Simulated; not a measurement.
# Cu4O6Ag4, a composed functional +U: a self-consistent calculation at fixed positions

Program: an electronic-structure code (development build), plane waves with its own PAW datasets. The cell is a slab in vacuum. It was generated, and needn't be a real material.

## Input

Lengths are in Å, energies in eV and positions fractional. Keys for the starting density, mixing and convergence are left out.

```yaml
crystal:
  lattice:
    - [5.980134, 0.0, 0.0]
    - [0.008836, 5.989153, 0.0]
    - [0.0, 0.0, 21.17157314]
  atoms:
    - { symbol: Cu, position: [0.723903, 0.697074, 0.46064323] }
    - { symbol: Cu, position: [0.955952, 0.464087, 0.59797941] }
    - { symbol: Cu, position: [0.172941, 0.712929, 0.46198965] }
    - { symbol: Cu, position: [0.959157, 0.932231, 0.59851826] }
    - { symbol: O, position: [0.445362, 0.235623, 0.40148174] }
    - { symbol: O, position: [0.444577, 0.662384, 0.51007616] }
    - { symbol: O, position: [0.938704, 0.19814, 0.53722302] }
    - { symbol: O, position: [0.933504, 0.683307, 0.41019403] }
    - { symbol: Ag, position: [0.223092, 0.190402, 0.46723154] }
    - { symbol: Ag, position: [0.427913, 0.934061, 0.59193623] }
    - { symbol: Ag, position: [0.693805, 0.200274, 0.46152409] }
    - { symbol: Ag, position: [0.457458, 0.456645, 0.59257908] }
    - { symbol: O, position: [0.980456, 0.692933, 0.53655923] }
    - { symbol: O, position: [0.411292, 0.692318, 0.40298381] }
kpoints:
  mp_grid: { grid: [3, 3, 1], shift: [0.5, 0.5, 0.0] }
magnetization:
  spin_polarized: false
scf:
  occupations: { method: fermi_dirac }
  lower_state_search: "off"
hamiltonian:
  pseudopotentials: { kind: paw }
  xc:
    exchange: { pbe: { weight: 1.0, kappa: 1.189, mu: 0.1363 } }
    correlation: pbesol
  hubbard:
    projectors: all-electron-ortho-atomic
    sites: [{ species: Cu, l: d, u_eff: 5.6 }]
efield:
  axis: 3
  dipole_correction: true
basis:
  ecutwfc: 420
```

## Result

- Free energy: -59874.6038 eV per cell, -4276.7574 eV per atom (its zero depends on the PAW datasets)
- Energy extrapolated to zero smearing: -59874.4142 eV per cell
- Valence electrons: 188
- k-points at the start of the run: 5
- Spin: not polarised

Electrons near each atom are the smooth valence density's integral over a sphere (radii in Å: Cu 1.40, O 0.95, Ag 1.40). The spheres may overlap, only waves up to 11 Å⁻¹ are summed, and the values aren't ionic charges.

| Atom | Electrons |
|---|---|
| Cu 1 | 19.33 |
| Cu 2 | 18.51 |
| Cu 3 | 19.36 |
| Cu 4 | 18.43 |
| O 5 | 5.46 |
| O 6 | 5.52 |
| O 7 | 5.50 |
| O 8 | 5.63 |
| Ag 9 | 18.10 |
| Ag 10 | 17.83 |
| Ag 11 | 18.10 |
| Ag 12 | 17.90 |
| O 13 | 5.56 |
| O 14 | 5.29 |

Eigenvalues of the Hubbard occupation matrices (for one spin):

- Cu 1 3d: 0.77 0.98 0.98 0.99 1.00
- Cu 2 3d: 0.95 0.97 0.99 0.99 1.00
- Cu 3 3d: 0.73 0.97 0.99 0.99 0.99
- Cu 4 3d: 0.96 0.97 0.99 1.00 1.00

Long-wave Fourier components of the smooth valence density, as its integral over the cell times exp(-iG·r), in electrons:

| h k l | d, Å | Re | Im |
|---|---|---|---|
| 0 0 1 | 21.172 | -168 | 17.9 |
| 0 0 2 | 10.586 | 115 | -24.9 |
| 0 0 3 | 7.057 | -48.6 | 15.3 |
| 0 1 0 | 5.989 | -7.18 | 16.9 |
| 1 0 0 | 5.980 | 5.23 | -3.35 |
| 0 1 1 | 5.763 | 6.33 | -14.4 |
| 0 1 -1 | 5.763 | 6.05 | -15.6 |
| 1 0 1 | 5.755 | -4.95 | 9.94 |
| 1 0 -1 | 5.755 | -4.91 | -4.36 |
| 0 0 4 | 5.293 | -9.57 | 8.90 |
| 0 1 2 | 5.213 | -4.25 | 9.02 |
| 0 1 -2 | 5.213 | -2.97 | 10.9 |
| 1 0 2 | 5.207 | 3.80 | -12.7 |
| 1 0 -2 | 5.207 | 4.35 | 9.92 |

This state isn't known to be the ground state.
